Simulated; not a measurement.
# DyRh, PBE: a self-consistent calculation at fixed positions

Program: an electronic-structure code (development build), plane waves with its own PAW datasets. The cell matches entry 1524818 of the Crystallography Open Database, at 0.989 times its volume per atom.

## Input

Lengths are in Å, energies in eV and positions fractional. Keys for the starting density, mixing and convergence are left out.

```yaml
crystal:
  lattice:
    - [3.39034951, 0.0, 0.0]
    - [0.0, 3.39034951, 0.0]
    - [0.0, 0.0, 3.39034951]
  atoms:
    - { symbol: Dy, position: [0.0, 0.0, 0.0], spin: 5.0 }
    - { symbol: Rh, position: [0.5, 0.5, 0.5], spin: 1.0 }
kpoints:
  mp_grid: { grid: [5, 5, 5], shift: [0.0, 0.0, 0.0] }
magnetization:
  spin_polarized: true
scf:
  occupations: { method: methfessel_paxton, width: 0.0286 }
hamiltonian:
  pseudopotentials: { kind: paw }
  xc: pbe
basis:
  ecutwfc: 420
```

## Result

- Free energy: -17009.7308 eV per cell, -8504.8654 eV per atom (its zero depends on the PAW datasets)
- Energy extrapolated to zero smearing: -17009.7308 eV per cell
- Valence electrons: 37
- k-points at the start of the run: 63 (the crystal's symmetry wasn't imposed)
- Spin: collinear
- Total spin moment of the cell: about 5.0 μB

Electrons near each atom are the smooth valence density's integral over a sphere (radii in Å: Dy 1.40, Rh 1.40). The spheres may overlap, only waves up to 11 Å⁻¹ are summed, and the values aren't ionic charges. The spin moments are the program's own, from other spheres that don't overlap.

| Atom | Electrons | Spin moment, μB |
|---|---|---|
| Dy 1 | 17.95 | 4.82 |
| Rh 2 | 16.25 | 0.10 |

Long-wave Fourier components of the smooth valence density, as its integral over the cell times exp(-iG·r), in electrons:

| h k l | d, Å | Re | Im |
|---|---|---|---|
| 0 0 1 | 3.390 | 1.82 | 0.00 |
| 0 1 0 | 3.390 | 1.82 | 0.00 |
| 1 0 0 | 3.390 | 1.82 | 0.00 |
| 0 1 1 | 2.397 | 18.9 | 0.00 |
| 0 1 -1 | 2.397 | 18.9 | 0.00 |
| 1 0 1 | 2.397 | 18.9 | 0.00 |
| 1 0 -1 | 2.397 | 18.9 | 0.00 |
| 1 1 0 | 2.397 | 18.9 | 0.00 |
| 1 -1 0 | 2.397 | 18.9 | 0.00 |
| 1 1 1 | 1.957 | 1.96 | 0.00 |
| 1 1 -1 | 1.957 | 1.96 | 0.00 |
| 1 -1 1 | 1.957 | 1.96 | 0.00 |
| 1 -1 -1 | 1.957 | 1.96 | 0.00 |
| 0 0 2 | 1.695 | 11.7 | 0.00 |

This state isn't known to be the ground state. An open f shell has many self-consistent states, and a run often ends in a higher one.
